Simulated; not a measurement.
# YCo2Ge2, PBE0: a self-consistent calculation at fixed positions

Program: an electronic-structure code (development build), plane waves with its own PAW datasets. The cell is a known structure type with other elements put in, at an estimated volume. It was generated, and needn't be a real material.

## Input

Lengths are in Å, energies in eV and positions fractional. Keys for the starting density, mixing and convergence are left out.

```yaml
crystal:
  lattice:
    - [0.0, 4.11695, 0.0]
    - [4.11695, 0.0, 0.0]
    - [2.058475, 2.058475, -4.792714]
  atoms:
    - { symbol: "Y", position: [0.0, 0.0, 0.0] }
    - { symbol: Co, position: [0.75, 0.25, 0.5] }
    - { symbol: Co, position: [0.25, 0.75, 0.5] }
    - { symbol: Ge, position: [0.371, 0.371, 0.258] }
    - { symbol: Ge, position: [0.629, 0.629, 0.742] }
kpoints:
  mp_grid: { grid: [3, 3, 3], shift: [0, 0, 0] }
magnetization:
  spin_polarized: false
scf:
  occupations: { method: fermi_dirac }
hamiltonian:
  pseudopotentials: { kind: paw }
  xc: pbe0
basis:
  ecutwfc: 420
```

## Result

The hybrid ran on the mesh above. Its free energy and density were then corrected to a 5×5×4 mesh, by adding the change that a PBE run showed between the two meshes.

- Free energy: -22692.9108 eV per cell, -4538.5822 eV per atom (its zero depends on the PAW datasets)
- Valence electrons: 73
- k-points at the start of the run: 6
- Spin: not polarised

Electrons near each atom are the smooth valence density's integral over a sphere (radii in Å: Y 1.40, Co 1.39, Ge 1.40). The spheres may overlap, only waves up to 11 Å⁻¹ are summed, and the values aren't ionic charges.

| Atom | Electrons |
|---|---|
| Y 1 | 8.93 |
| Co 2 | 16.86 |
| Co 3 | 16.86 |
| Ge 4 | 13.31 |
| Ge 5 | 13.31 |

Long-wave Fourier components of the smooth valence density, as its integral over the cell times exp(-iG·r), in electrons:

| h k l | d, Å | Re | Im |
|---|---|---|---|
| 0 0 1 | 4.793 | -23.4 | 0.00 |
| 0 1 0 | 3.783 | -8.41 | 0.00 |
| 0 1 1 | 3.783 | -8.41 | 0.00 |
| 1 0 0 | 3.783 | -8.41 | 0.00 |
| 1 0 1 | 3.783 | -8.41 | 0.00 |
| 1 1 1 | 2.911 | -1.01 | 0.00 |
| 1 -1 0 | 2.911 | -1.01 | 0.00 |
| 0 1 2 | 2.524 | 17.3 | 0.00 |
| 0 1 -1 | 2.524 | 17.3 | 0.00 |
| 1 0 2 | 2.524 | 17.3 | 0.00 |
| 1 0 -1 | 2.524 | 17.3 | 0.00 |
| 1 1 0 | 2.488 | 25.8 | 0.00 |
| 1 1 2 | 2.488 | 25.8 | 0.00 |
| 1 -1 1 | 2.488 | 25.8 | 0.00 |

This state isn't known to be the ground state.
